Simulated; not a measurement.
# B2Be4O6F2, a composed functional: a self-consistent calculation at fixed positions

Program: an electronic-structure code (development build), plane waves with its own PAW datasets. The cell is a known structure type with other elements put in, at an estimated volume, with no exact symmetry. It was generated, and needn't be a real material.

## Input

Lengths are in Å, energies in eV and positions fractional. Keys for the starting density, mixing and convergence are left out.

```yaml
crystal:
  lattice:
    - [4.53553694, 0.01600265, -0.04131433]
    - [-2.25391036, 3.92905109, -0.02396951]
    - [-2.34050977, 1.20786051, 8.52905583]
  atoms:
    - { symbol: B, position: [0.77214, 0.284134, 0.243527] }
    - { symbol: B, position: [0.295713, 0.763546, 0.737877] }
    - { symbol: Be, position: [0.405643, 0.555718, 0.278192] }
    - { symbol: Be, position: [0.041438, 0.896143, 0.202229] }
    - { symbol: Be, position: [0.500622, 0.395978, 0.678704] }
    - { symbol: Be, position: [0.968141, 0.102326, 0.801646] }
    - { symbol: O, position: [0.070163, 0.267038, 0.272604] }
    - { symbol: O, position: [0.768092, 0.539891, 0.259925] }
    - { symbol: O, position: [0.45764, 0.951946, 0.269216] }
    - { symbol: O, position: [0.933484, 0.774571, 0.768509] }
    - { symbol: O, position: [0.242592, 0.459443, 0.7395] }
    - { symbol: O, position: [0.534158, 0.05956, 0.730896] }
    - { symbol: F, position: [0.494662, 0.491269, 0.522599] }
    - { symbol: F, position: [0.966273, 0.967434, 0.001276] }
kpoints:
  mp_grid: { grid: [5, 5, 2], shift: [0.5, 0.0, 0.5] }
magnetization:
  spin_polarized: false
scf:
  occupations: { method: methfessel_paxton, width: 0.0528 }
  lower_state_search: "off"
hamiltonian:
  pseudopotentials: { kind: paw }
  xc:
    exchange: { pbe: { weight: 1.0, kappa: 1.182, mu: 0.2312 } }
    correlation: { pbe: { weight: 1.0, beta: 0.0623 } }
basis:
  ecutwfc: 420
```

## Result

- Free energy: -5744.1165 eV per cell, -410.2940 eV per atom (its zero depends on the PAW datasets)
- Energy extrapolated to zero smearing: -5744.1165 eV per cell
- Valence electrons: 64
- k-points at the start of the run: 25
- Spin: not polarised

Electrons near each atom are the smooth valence density's integral over a sphere (radii in Å: B 1.15, Be 1.31, O 0.95, F 0.96). The spheres may overlap, only waves up to 11 Å⁻¹ are summed, and the values aren't ionic charges.

| Atom | Electrons |
|---|---|
| B 1 | 5.86 |
| B 2 | 5.55 |
| Be 3 | 4.12 |
| Be 4 | 3.70 |
| Be 5 | 5.96 |
| Be 6 | 4.40 |
| O 7 | 6.06 |
| O 8 | 6.17 |
| O 9 | 5.87 |
| O 10 | 5.79 |
| O 11 | 6.13 |
| O 12 | 6.11 |
| F 13 | 6.85 |
| F 14 | 6.75 |

Long-wave Fourier components of the smooth valence density, as the integral over the cell of the density times exp(-iG·r), in electrons:

| h k l | d, Å | Re | Im |
|---|---|---|---|
| 0 0 1 | 8.521 | -2.38 | 0.98 |
| 0 0 2 | 4.260 | -25.1 | 0.07 |
| 0 1 0 | 3.904 | -0.39 | 0.44 |
| 1 0 0 | 3.879 | -0.04 | 0.28 |
| 1 -1 -1 | 3.876 | 1.62 | -3.59 |
| 1 0 -1 | 3.795 | 8.29 | 4.21 |
| 1 -1 0 | 3.741 | 7.19 | -0.05 |
| 0 1 1 | 3.738 | 6.65 | 3.81 |
| 0 1 -1 | 3.386 | 17.1 | 2.01 |
| 1 -1 -2 | 3.347 | 16.7 | 0.56 |
| 1 0 1 | 3.315 | 18.4 | 0.36 |
| 1 0 -2 | 3.163 | 0.65 | -2.47 |
| 1 -1 1 | 3.103 | 0.80 | 1.47 |
| 0 1 2 | 3.085 | -0.29 | 2.84 |

This state isn't known to be the ground state.
